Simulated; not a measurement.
# Sn2Te4, a composed functional: a self-consistent calculation at fixed positions

Program: an electronic-structure code (development build), plane waves with its own PAW datasets. The cell is disordered. It was generated, and needn't be a real material.

## Input

Lengths are in Å, energies in eV and positions fractional. Keys for the starting density, mixing and convergence are left out.

```yaml
crystal:
  lattice:
    - [6.155464, -0.017352, 0.2142]
    - [-0.713163, 6.500129, -0.771858]
    - [1.192478, 0.35429, 6.863303]
  atoms:
    - { symbol: Sn, position: [0.857524, 0.670798, 0.5884] }
    - { symbol: Sn, position: [0.316248, 0.370299, 0.640342] }
    - { symbol: Te, position: [0.574772, 0.605931, 0.176344] }
    - { symbol: Te, position: [0.92494, 0.155363, 0.333375] }
    - { symbol: Te, position: [0.750086, 0.163438, 0.862473] }
    - { symbol: Te, position: [0.220281, 0.848968, 0.929337] }
kpoints:
  mp_grid: { grid: [3, 3, 3], shift: [0.5, 0.0, 0.5] }
magnetization:
  spin_polarized: false
scf:
  occupations: { method: fermi_dirac }
  lower_state_search: "off"
hamiltonian:
  pseudopotentials: { kind: paw }
  xc:
    exchange: { pbe: { weight: 1.0, kappa: 1.099, mu: 0.2697 } }
    correlation: pbesol
basis:
  ecutwfc: 420
```

## Result

- Free energy: -40324.1317 eV per cell, -6720.6886 eV per atom (its zero depends on the PAW datasets)
- Energy extrapolated to zero smearing: -40324.0269 eV per cell
- Valence electrons: 92
- k-points at the start of the run: 14
- Spin: not polarised

Electrons near each atom are the smooth valence density's integral over a sphere (radii in Å: Sn 1.40, Te 1.40). The spheres may overlap, only waves up to 11 Å⁻¹ are summed, and the values aren't ionic charges.

| Atom | Electrons |
|---|---|
| Sn 1 | 11.87 |
| Sn 2 | 11.88 |
| Te 3 | 13.86 |
| Te 4 | 13.86 |
| Te 5 | 13.84 |
| Te 6 | 13.85 |

Long-wave Fourier components of the smooth valence density, as its integral over the cell times exp(-iG·r), in electrons:

| h k l | d, Å | Re | Im |
|---|---|---|---|
| 0 0 1 | 6.814 | 3.12 | 7.67 |
| 0 1 0 | 6.528 | -1.79 | -1.73 |
| 1 0 0 | 5.998 | 5.12 | 11.1 |
| 1 0 1 | 5.020 | -2.51 | -2.70 |
| 0 1 -1 | 4.867 | 9.24 | 5.51 |
| 1 -1 0 | 4.656 | 8.68 | 5.98 |
| 0 1 1 | 4.575 | 14.4 | 10.2 |
| 1 -1 1 | 4.255 | -5.36 | -16.5 |
| 1 1 0 | 4.211 | 22.3 | -4.22 |
| 1 0 -1 | 4.117 | -19.0 | -5.40 |
| 1 1 1 | 3.752 | -0.90 | -18.0 |
| 1 -1 -1 | 3.533 | -29.2 | 9.51 |
| 1 1 -1 | 3.434 | 43.4 | -0.43 |
| 0 0 2 | 3.407 | -4.35 | 2.28 |

This state isn't known to be the ground state.
